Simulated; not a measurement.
# Rb2Re2O8, r2SCAN: a self-consistent calculation at fixed positions

Program: an electronic-structure code (development build), plane waves with its own PAW datasets. The cell is a known structure type with other elements put in, at an estimated volume. It was generated, and needn't be a real material.

## Input

Lengths are in Å, energies in eV and positions fractional. Keys for the starting density, mixing and convergence are left out.

```yaml
crystal:
  lattice:
    - [0.0, 5.868237, 0.0]
    - [5.868237, 0.0, 0.0]
    - [2.934118, 2.934118, -6.536146]
  atoms:
    - { symbol: Rb, position: [0.115, 0.365, 0.27] }
    - { symbol: Rb, position: [0.865, 0.615, 0.77] }
    - { symbol: Re, position: [0.375, 0.125, 0.75] }
    - { symbol: Re, position: [0.625, 0.875, 0.25] }
    - { symbol: O, position: [0.4182, 0.2687, 0.906] }
    - { symbol: O, position: [0.7687, 0.6758, 0.406] }
    - { symbol: O, position: [0.1758, 0.8253, 0.906] }
    - { symbol: O, position: [0.3253, 0.9182, 0.406] }
    - { symbol: O, position: [0.5818, 0.7313, 0.094] }
    - { symbol: O, position: [0.2313, 0.3242, 0.594] }
    - { symbol: O, position: [0.8242, 0.1747, 0.094] }
    - { symbol: O, position: [0.6747, 0.0818, 0.594] }
kpoints:
  mp_grid: { grid: [4, 4, 3], shift: [0.5, 0.5, 0.5] }
magnetization:
  spin_polarized: false
scf:
  occupations: { method: fermi_dirac }
  lower_state_search: "off"
hamiltonian:
  pseudopotentials: { kind: paw }
  xc: r2scan
basis:
  ecutwfc: 500
```

## Result

- Free energy: -32869.0451 eV per cell, -2739.0871 eV per atom (its zero depends on the PAW datasets)
- Energy extrapolated to zero smearing: -32869.0451 eV per cell
- Valence electrons: 96
- k-points at the start of the run: 24
- Spin: not polarised

Electrons near each atom are the smooth valence density's integral over a sphere (radii in Å: Rb 1.40, Re 1.40, O 0.95). The spheres may overlap, only waves up to 11 Å⁻¹ are summed, and the values aren't ionic charges.

| Atom | Electrons |
|---|---|
| Rb 1 | 7.48 |
| Rb 2 | 7.48 |
| Re 3 | 14.85 |
| Re 4 | 14.85 |
| O 5 | 5.67 |
| O 6 | 5.67 |
| O 7 | 5.67 |
| O 8 | 5.67 |
| O 9 | 5.68 |
| O 10 | 5.68 |
| O 11 | 5.68 |
| O 12 | 5.68 |

Long-wave Fourier components of the smooth valence density, as the integral over the cell of the density times exp(-iG·r), in electrons:

| h k l | d, Å | Re | Im |
|---|---|---|---|
| 0 1 1 | 5.354 | 15.5 | 0.59 |
| 1 0 1 | 5.354 | 15.5 | 0.59 |
| 0 1 0 | 5.354 | 15.5 | -0.59 |
| 1 0 0 | 5.354 | -15.5 | 0.59 |
| 1 1 0 | 3.503 | -30.8 | -1.25 |
| 1 1 2 | 3.503 | 30.8 | -1.25 |
| 1 -1 1 | 3.503 | 30.8 | -1.25 |
| 1 -1 -1 | 3.503 | -30.8 | -1.25 |
| 0 1 2 | 3.498 | -14.7 | -1.32 |
| 0 1 -1 | 3.498 | -14.7 | 1.32 |
| 1 0 2 | 3.498 | 14.7 | 1.32 |
| 1 0 -1 | 3.498 | -14.7 | 1.32 |
| 0 0 2 | 3.268 | -12.0 | 2.29 |
| 0 2 1 | 2.934 | 8.07 | 0.00 |

This state isn't known to be the ground state.
